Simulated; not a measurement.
# C2H4Cl2F2, PBE: a self-consistent calculation at fixed positions

Program: an electronic-structure code (development build), plane waves with its own PAW datasets. The cell matches entry 2013049 of the Crystallography Open Database, at 1.022 times its volume per atom.

## Input

Lengths are in Å, energies in eV and positions fractional. Keys for the starting density, mixing and convergence are left out.

```yaml
crystal:
  lattice:
    - [6.81584, 0.0, 0.0]
    - [0.0, 4.177265, 0.0]
    - [-1.5797, 0.0, 4.803286]
  atoms:
    - { symbol: C, position: [0.1916, 0.8602, 0.3506] }
    - { symbol: C, position: [0.8084, 0.3602, 0.6494] }
    - { symbol: H, position: [0.15, 0.6089, 0.292] }
    - { symbol: H, position: [0.85, 0.1089, 0.708] }
    - { symbol: H, position: [0.265, 0.894, 0.572] }
    - { symbol: H, position: [0.735, 0.394, 0.428] }
    - { symbol: Cl, position: [0.3661, 0.9939, 0.1699] }
    - { symbol: Cl, position: [0.6339, 0.4939, 0.8301] }
    - { symbol: F, position: [0.014, 0.0425, 0.2628] }
    - { symbol: F, position: [0.986, 0.5425, 0.7372] }
kpoints:
  mp_grid: { grid: [3, 4, 4], shift: [0.0, 0.5, 0.5] }
magnetization:
  spin_polarized: false
scf:
  occupations: { method: fermi_dirac }
  lower_state_search: "off"
hamiltonian:
  pseudopotentials: { kind: paw }
  xc: pbe
basis:
  ecutwfc: 420
```

## Result

- Free energy: -4341.6134 eV per cell, -434.1613 eV per atom (its zero depends on the PAW datasets)
- Energy extrapolated to zero smearing: -4341.6134 eV per cell
- Valence electrons: 40
- k-points at the start of the run: 12
- Spin: not polarised

Electrons near each atom are the smooth valence density's integral over a sphere (radii in Å: C 1.06, H 0.66, Cl 1.28, F 0.96). The spheres may overlap, only waves up to 11 Å⁻¹ are summed, and the values aren't ionic charges.

| Atom | Electrons |
|---|---|
| C 1 | 4.68 |
| C 2 | 4.68 |
| H 3 | 0.86 |
| H 4 | 0.86 |
| H 5 | 0.89 |
| H 6 | 0.89 |
| Cl 7 | 6.32 |
| Cl 8 | 6.32 |
| F 9 | 6.81 |
| F 10 | 6.81 |

Long-wave Fourier components of the smooth valence density, as its integral over the cell times exp(-iG·r), in electrons:

| h k l | d, Å | Re | Im |
|---|---|---|---|
| 1 0 0 | 6.475 | 8.51 | 0.00 |
| 0 0 1 | 4.803 | -1.45 | 0.00 |
| 1 0 -1 | 4.607 | 7.29 | 0.00 |
| 1 1 0 | 3.510 | 5.28 | -10.3 |
| 1 -1 0 | 3.510 | -5.28 | -10.3 |
| 1 0 1 | 3.385 | -15.0 | 0.00 |
| 2 0 0 | 3.237 | 4.81 | 0.00 |
| 2 0 -1 | 3.185 | 1.04 | 0.00 |
| 0 1 1 | 3.152 | 0.71 | -18.0 |
| 0 1 -1 | 3.152 | -0.71 | 18.0 |
| 1 1 -1 | 3.095 | -1.26 | 6.30 |
| 1 -1 -1 | 3.095 | 1.26 | 6.30 |
| 1 1 1 | 2.630 | -3.89 | -6.44 |
| 1 -1 1 | 2.630 | 3.89 | -6.44 |

This state isn't known to be the ground state.
